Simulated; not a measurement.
# Na5CoO2, PBE: a self-consistent calculation at fixed positions

Program: an electronic-structure code (development build), plane waves with its own PAW datasets. The cell is a crystal's, with a point defect. It was generated, and needn't be a real material.

## Input

Lengths are in Å, energies in eV and positions fractional. Keys for the starting density, mixing and convergence are left out.

```yaml
crystal:
  lattice:
    - [4.745801, -0.01182, 0.020783]
    - [-0.01182, 4.646894, 0.045551]
    - [0.036413, 0.079809, 8.050315]
  atoms:
    - { symbol: Na, position: [0.979065, 0.991848, 0.510823] }
    - { symbol: Na, position: [0.015514, 0.518184, 0.258183] }
    - { symbol: Na, position: [0.507665, 0.983186, 0.264575] }
    - { symbol: Na, position: [0.987566, 0.510092, 0.746258] }
    - { symbol: Na, position: [0.503209, 0.002088, 0.743313] }
    - { symbol: Co, position: [0.006859, 0.010213, 0.992102] }
    - { symbol: O, position: [0.995994, 0.007215, 0.224719] }
    - { symbol: O, position: [0.995204, 0.999676, 0.780966] }
kpoints:
  mp_grid: { grid: [4, 4, 3], shift: [0.0, 0.5, 0.0] }
magnetization:
  spin_polarized: false
scf:
  occupations: { method: gaussian, width: 0.0811 }
  lower_state_search: "off"
hamiltonian:
  pseudopotentials: { kind: paw }
  xc: pbe
basis:
  ecutwfc: 420
```

## Result

- Free energy: -13692.9230 eV per cell, -1711.6154 eV per atom (its zero depends on the PAW datasets)
- Energy extrapolated to zero smearing: -13692.8941 eV per cell
- Valence electrons: 74
- k-points at the start of the run: 24
- Spin: not polarised

Electrons near each atom are the smooth valence density's integral over a sphere (radii in Å: Na 1.40, Co 1.39, O 0.95). The spheres may overlap, only waves up to 11 Å⁻¹ are summed, and the values aren't ionic charges.

| Atom | Electrons |
|---|---|
| Na 1 | 8.45 |
| Na 2 | 8.33 |
| Na 3 | 8.31 |
| Na 4 | 8.35 |
| Na 5 | 8.32 |
| Co 6 | 17.27 |
| O 7 | 5.61 |
| O 8 | 5.71 |

Long-wave Fourier components of the smooth valence density, as its integral over the cell times exp(-iG·r), in electrons:

| h k l | d, Å | Re | Im |
|---|---|---|---|
| 0 0 1 | 8.049 | 8.09 | 1.36 |
| 1 0 0 | 4.746 | 33.5 | 1.04 |
| 0 1 0 | 4.646 | 33.4 | 1.26 |
| 1 0 1 | 4.104 | 8.15 | -0.44 |
| 1 0 -1 | 4.072 | 10.4 | -2.66 |
| 0 1 1 | 4.059 | 9.31 | -0.30 |
| 0 0 2 | 4.024 | -17.4 | 1.90 |
| 0 1 -1 | 3.990 | 7.23 | -2.60 |
| 1 -1 0 | 3.329 | 2.14 | 1.32 |
| 1 1 0 | 3.311 | 1.99 | 1.09 |
| 1 1 1 | 3.084 | 9.55 | -1.72 |
| 1 -1 -1 | 3.084 | 6.92 | -1.30 |
| 1 0 2 | 3.083 | 10.6 | 0.15 |
| 0 1 2 | 3.072 | 10.4 | -1.11 |

This state isn't known to be the ground state.
